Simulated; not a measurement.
# K2NaF6Co, PBE +U: a self-consistent calculation at fixed positions

Program: an electronic-structure code (development build), plane waves with its own PAW datasets. The cell is a known structure type with other elements put in, at an estimated volume. It was generated, and needn't be a real material.

## Input

Lengths are in Å, energies in eV and positions fractional. Keys for the starting density, mixing and convergence are left out.

```yaml
crystal:
  lattice:
    - [0.0, 4.221002, 4.221002]
    - [4.221002, 0.0, 4.221002]
    - [4.221002, 4.221002, 0.0]
  atoms:
    - { symbol: K, position: [0.25, 0.25, 0.25] }
    - { symbol: K, position: [0.75, 0.75, 0.75] }
    - { symbol: Na, position: [0.5, 0.5, 0.5] }
    - { symbol: F, position: [0.76, 0.24, 0.24] }
    - { symbol: F, position: [0.24, 0.76, 0.24] }
    - { symbol: F, position: [0.24, 0.76, 0.76] }
    - { symbol: F, position: [0.76, 0.24, 0.76] }
    - { symbol: F, position: [0.24, 0.24, 0.76] }
    - { symbol: F, position: [0.76, 0.76, 0.24] }
    - { symbol: Co, position: [0.0, 0.0, 0.0] }
kpoints:
  mp_grid: { grid: [4, 4, 4], shift: [0.0, 0.0, 0.0] }
magnetization:
  spin_polarized: true
scf:
  occupations: { method: gaussian, width: 0.0135 }
hamiltonian:
  pseudopotentials: { kind: paw }
  xc: pbe
  hubbard:
    projectors: all-electron-ortho-atomic
    sites: [{ species: Co, l: d, u_eff: 2.48 }]
    double_counting: amf
basis:
  ecutwfc: 420
```

## Result

- Free energy: -14547.2289 eV per cell, -1454.7229 eV per atom (its zero depends on the PAW datasets)
- Energy extrapolated to zero smearing: -14547.2289 eV per cell
- Valence electrons: 86
- k-points at the start of the run: 36 (the crystal's symmetry wasn't imposed)
- Spin: collinear, with every site's spin moment under 0.01 μB

Electrons near each atom are the smooth valence density's integral over a sphere (radii in Å: K 1.40, Na 1.40, F 0.96, Co 1.39). The spheres may overlap, only waves up to 11 Å⁻¹ are summed, and the values aren't ionic charges.

| Atom | Electrons |
|---|---|
| K 1 | 7.81 |
| K 2 | 7.81 |
| Na 3 | 8.65 |
| F 4 | 6.67 |
| F 5 | 6.67 |
| F 6 | 6.67 |
| F 7 | 6.67 |
| F 8 | 6.67 |
| F 9 | 6.67 |
| Co 10 | 16.43 |

Eigenvalues of the Hubbard occupation matrices (spin up; spin down):

- Co 10 3d: 0.26 0.26 1.00 1.00 1.00; 0.26 0.26 1.00 1.00 1.00

Long-wave Fourier components of the smooth valence density, as its integral over the cell times exp(-iG·r), in electrons:

| h k l | d, Å | Re | Im |
|---|---|---|---|
| 0 0 1 | 4.874 | 9.27 | 0.00 |
| 0 1 0 | 4.874 | 9.27 | 0.00 |
| 1 0 0 | 4.874 | 9.27 | 0.00 |
| 1 1 1 | 4.874 | 9.27 | 0.00 |
| 0 1 1 | 4.221 | 21.3 | 0.00 |
| 1 0 1 | 4.221 | 21.3 | 0.00 |
| 1 1 0 | 4.221 | 21.3 | 0.00 |
| 0 1 -1 | 2.985 | 18.1 | 0.00 |
| 1 0 -1 | 2.985 | 18.1 | 0.00 |
| 1 1 2 | 2.985 | 18.1 | 0.00 |
| 1 2 1 | 2.985 | 18.1 | 0.00 |
| 1 -1 0 | 2.985 | 18.1 | 0.00 |
| 2 1 1 | 2.985 | 18.1 | 0.00 |
| 0 1 2 | 2.545 | 4.44 | 0.00 |

This state isn't known to be the ground state.
